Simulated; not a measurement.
# F10As2, BLYP: a self-consistent calculation at fixed positions

Program: an electronic-structure code (development build), plane waves with its own PAW datasets. The cell is disordered. It was generated, and needn't be a real material.

## Input

Lengths are in Å, energies in eV and positions fractional. Keys for the starting density, mixing and convergence are left out.

```yaml
crystal:
  lattice:
    - [6.500741, 0.159038, -0.902102]
    - [-0.442226, 5.413149, 0.239971]
    - [-0.524764, 0.212307, 5.493159]
  atoms:
    - { symbol: F, position: [0.193398, 0.695487, 0.239154] }
    - { symbol: F, position: [0.721317, 0.828911, 0.918639] }
    - { symbol: F, position: [0.904029, 0.713946, 0.402731] }
    - { symbol: F, position: [0.895105, 0.190182, 0.052865] }
    - { symbol: F, position: [0.231202, 0.199691, 0.992242] }
    - { symbol: F, position: [0.530938, 0.180645, 0.845431] }
    - { symbol: F, position: [0.585103, 0.495344, 0.536247] }
    - { symbol: F, position: [0.968396, 0.030554, 0.693881] }
    - { symbol: F, position: [0.062518, 0.343869, 0.426078] }
    - { symbol: F, position: [0.624648, 0.475372, 0.133442] }
    - { symbol: As, position: [0.557748, 0.00768, 0.382261] }
    - { symbol: As, position: [0.288174, 0.68282, 0.766976] }
kpoints:
  mp_grid: { grid: [3, 4, 4], shift: [0.0, 0.0, 0.0] }
magnetization:
  spin_polarized: false
scf:
  occupations: { method: gaussian, width: 0.0265 }
  lower_state_search: "off"
hamiltonian:
  pseudopotentials: { kind: paw }
  xc: blyp
basis:
  ecutwfc: 420
```

## Result

- Free energy: -17812.5177 eV per cell, -1484.3765 eV per atom (its zero depends on the PAW datasets)
- Energy extrapolated to zero smearing: -17812.5123 eV per cell
- Valence electrons: 100
- k-points at the start of the run: 26
- Spin: not polarised

Electrons near each atom are the smooth valence density's integral over a sphere (radii in Å: F 0.96, As 1.40). The spheres may overlap, only waves up to 11 Å⁻¹ are summed, and the values aren't ionic charges.

| Atom | Electrons |
|---|---|
| F 1 | 6.44 |
| F 2 | 6.39 |
| F 3 | 6.39 |
| F 4 | 6.32 |
| F 5 | 6.42 |
| F 6 | 6.42 |
| F 7 | 6.44 |
| F 8 | 6.38 |
| F 9 | 6.36 |
| F 10 | 6.40 |
| As 11 | 12.82 |
| As 12 | 12.82 |

Long-wave Fourier components of the smooth valence density, as the integral over the cell of the density times exp(-iG·r), in electrons:

| h k l | d, Å | Re | Im |
|---|---|---|---|
| 1 0 0 | 6.383 | -6.86 | 1.69 |
| 0 1 0 | 5.409 | 3.64 | 3.01 |
| 0 0 1 | 5.358 | -0.82 | 0.30 |
| 1 0 -1 | 4.653 | -8.42 | -0.12 |
| 1 -1 0 | 4.218 | -4.83 | 8.33 |
| 1 1 0 | 4.042 | 4.66 | 6.78 |
| 0 1 1 | 3.964 | 0.25 | -4.26 |
| 1 -1 -1 | 3.714 | 13.2 | -6.09 |
| 1 0 1 | 3.712 | 6.88 | -4.84 |
| 0 1 -1 | 3.667 | 5.70 | -11.6 |
| 1 1 -1 | 3.367 | 8.87 | -16.9 |
| 2 0 0 | 3.192 | 3.98 | -12.5 |
| 1 1 1 | 3.103 | 3.36 | 10.5 |
| 2 0 -1 | 3.062 | -9.77 | 11.5 |

This state isn't known to be the ground state.
